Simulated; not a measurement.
# F6Na2Ni2, a composed functional: a self-consistent calculation at fixed positions

Program: an electronic-structure code (development build), plane waves with its own PAW datasets. The cell matches entry 1562977 of the Crystallography Open Database, at 1.006 times its volume per atom.

## Input

Lengths are in Å, energies in eV and positions fractional. Keys for the starting density, mixing and convergence are left out.

```yaml
crystal:
  lattice:
    - [3.031531, 0.0, 0.0]
    - [1.515765, -5.038075, 0.0]
    - [0.0, 0.0, -7.414809]
  atoms:
    - { symbol: F, position: [0.9251, 0.1498, 0.75] }
    - { symbol: F, position: [0.0749, 0.8502, 0.25] }
    - { symbol: F, position: [0.6245, 0.751, 0.9431] }
    - { symbol: F, position: [0.3755, 0.249, 0.4431] }
    - { symbol: F, position: [0.3755, 0.249, 0.0569] }
    - { symbol: F, position: [0.6245, 0.751, 0.5569] }
    - { symbol: Na, position: [0.2558, 0.4884, 0.75] }
    - { symbol: Na, position: [0.7442, 0.5116, 0.25] }
    - { symbol: Ni, position: [0.0, 0.0, 0.0] }
    - { symbol: Ni, position: [0.0, 0.0, 0.5] }
kpoints:
  mp_grid: { grid: [4, 2, 2], shift: [0, 0, 0] }
magnetization:
  spin_polarized: false
scf:
  occupations: { method: fermi_dirac }
hamiltonian:
  pseudopotentials: { kind: paw }
  xc: { exchange: pbe, correlation: pbe, exx: { coeff: 0.119 } }
basis:
  ecutwfc: 420
```

## Result

The hybrid ran on the mesh above. Its free energy and density were then corrected to a 6×4×3 mesh, by adding the change that a PBE run showed between the two meshes.

- Free energy: -19502.8889 eV per cell, -1950.2889 eV per atom (its zero depends on the PAW datasets)
- Valence electrons: 96
- k-points at the start of the run: 12
- Spin: not polarised

Electrons near each atom are the smooth valence density's integral over a sphere (radii in Å: F 0.96, Na 1.40, Ni 1.38). The spheres may overlap, only waves up to 11 Å⁻¹ are summed, and the values aren't ionic charges.

| Atom | Electrons |
|---|---|
| F 1 | 6.73 |
| F 2 | 6.73 |
| F 3 | 6.73 |
| F 4 | 6.73 |
| F 5 | 6.73 |
| F 6 | 6.73 |
| Na 7 | 8.34 |
| Na 8 | 8.34 |
| Ni 9 | 17.76 |
| Ni 10 | 17.76 |

Long-wave Fourier components of the smooth valence density, as its integral over the cell times exp(-iG·r), in electrons:

| h k l | d, Å | Re | Im |
|---|---|---|---|
| 0 1 0 | 5.038 | 24.0 | 0.00 |
| 0 1 1 | 4.167 | 2.43 | 0.00 |
| 0 1 -1 | 4.167 | -2.43 | 0.00 |
| 0 0 2 | 3.707 | 21.0 | 0.00 |
| 0 1 2 | 2.986 | 33.8 | 0.00 |
| 0 1 -2 | 2.986 | 33.8 | 0.00 |
| 1 0 0 | 2.903 | 20.3 | 0.00 |
| 1 1 0 | 2.903 | 20.3 | 0.00 |
| 1 0 1 | 2.703 | 2.95 | 0.00 |
| 1 0 -1 | 2.703 | -2.95 | 0.00 |
| 1 1 1 | 2.703 | -2.95 | 0.00 |
| 1 1 -1 | 2.703 | 2.95 | 0.00 |
| 0 2 0 | 2.519 | 14.1 | 0.00 |
| 0 2 1 | 2.385 | 7.09 | 0.00 |

This state isn't known to be the ground state.
